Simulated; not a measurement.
# K2Mn2Cl6, a composed functional: a self-consistent calculation at fixed positions

Program: an electronic-structure code (development build), plane waves with its own PAW datasets. The cell is a known structure type with other elements put in, at an estimated volume. It was generated, and needn't be a real material.

## Input

Lengths are in Å, energies in eV and positions fractional. Keys for the starting density, mixing and convergence are left out.

```yaml
crystal:
  lattice:
    - [6.964252, 0.0, 0.0]
    - [-3.482126, 6.031226, 0.0]
    - [-3.482126, 2.010409, 6.560619]
  atoms:
    - { symbol: K, position: [0.1449, 0.8551, 0.4347] }
    - { symbol: K, position: [0.8551, 0.1449, 0.5653] }
    - { symbol: Mn, position: [0.3407, 0.6593, 0.0221] }
    - { symbol: Mn, position: [0.6593, 0.3407, 0.9779] }
    - { symbol: Cl, position: [0.449, 0.9328, 0.2331] }
    - { symbol: Cl, position: [0.0672, 0.2831, 0.2331] }
    - { symbol: Cl, position: [0.7169, 0.551, 0.2331] }
    - { symbol: Cl, position: [0.551, 0.0672, 0.7669] }
    - { symbol: Cl, position: [0.9328, 0.7169, 0.7669] }
    - { symbol: Cl, position: [0.2831, 0.449, 0.7669] }
kpoints:
  mp_grid: { grid: [2, 2, 2], shift: [0, 0, 0] }
magnetization:
  spin_polarized: false
scf:
  occupations: { method: fermi_dirac, width: 0.0277 }
hamiltonian:
  pseudopotentials: { kind: paw }
  xc:
    exchange: pbe
    correlation: pbe
    exx: { coeff: 0.485, omega: 0.305 }
basis:
  ecutwfc: 420
```

## Result

The hybrid ran on the mesh above. Its free energy and density were then corrected to a 3×3×3 mesh, by adding the change that a PBE run showed between the two meshes.

- Free energy: -17362.8425 eV per cell, -1736.2842 eV per atom (its zero depends on the PAW datasets)
- Valence electrons: 90
- k-points at the start of the run: 4
- Spin: not polarised

Electrons near each atom are the smooth valence density's integral over a sphere (radii in Å: K 1.40, Mn 1.40, Cl 1.28). The spheres may overlap, only waves up to 11 Å⁻¹ are summed, and the values aren't ionic charges.

| Atom | Electrons |
|---|---|
| K 1 | 7.89 |
| K 2 | 7.89 |
| Mn 3 | 13.62 |
| Mn 4 | 13.62 |
| Cl 5 | 6.23 |
| Cl 6 | 6.23 |
| Cl 7 | 6.23 |
| Cl 8 | 6.23 |
| Cl 9 | 6.23 |
| Cl 10 | 6.23 |

Long-wave Fourier components of the smooth valence density, as the integral over the cell of the density times exp(-iG·r), in electrons:

| h k l | d, Å | Re | Im |
|---|---|---|---|
| 0 0 1 | 6.561 | 16.6 | 0.00 |
| 0 1 0 | 5.766 | -8.05 | 0.00 |
| 1 0 0 | 5.766 | -8.05 | 0.00 |
| 1 -1 -1 | 5.766 | -8.05 | 0.00 |
| 0 1 1 | 5.142 | -17.2 | 0.00 |
| 1 0 -1 | 5.142 | -17.2 | 0.00 |
| 1 -1 0 | 5.142 | -17.2 | 0.00 |
| 0 1 -1 | 3.813 | -23.4 | 0.00 |
| 1 0 1 | 3.813 | -23.4 | 0.00 |
| 1 -1 -2 | 3.813 | -23.4 | 0.00 |
| 1 -2 -1 | 3.482 | 21.4 | 0.00 |
| 1 1 0 | 3.482 | 21.4 | 0.00 |
| 2 -1 -1 | 3.482 | 21.4 | 0.00 |
| 0 1 2 | 3.296 | -6.49 | 0.00 |

This state isn't known to be the ground state. Spin polarisation was switched off, and a magnetic state may lie much lower.
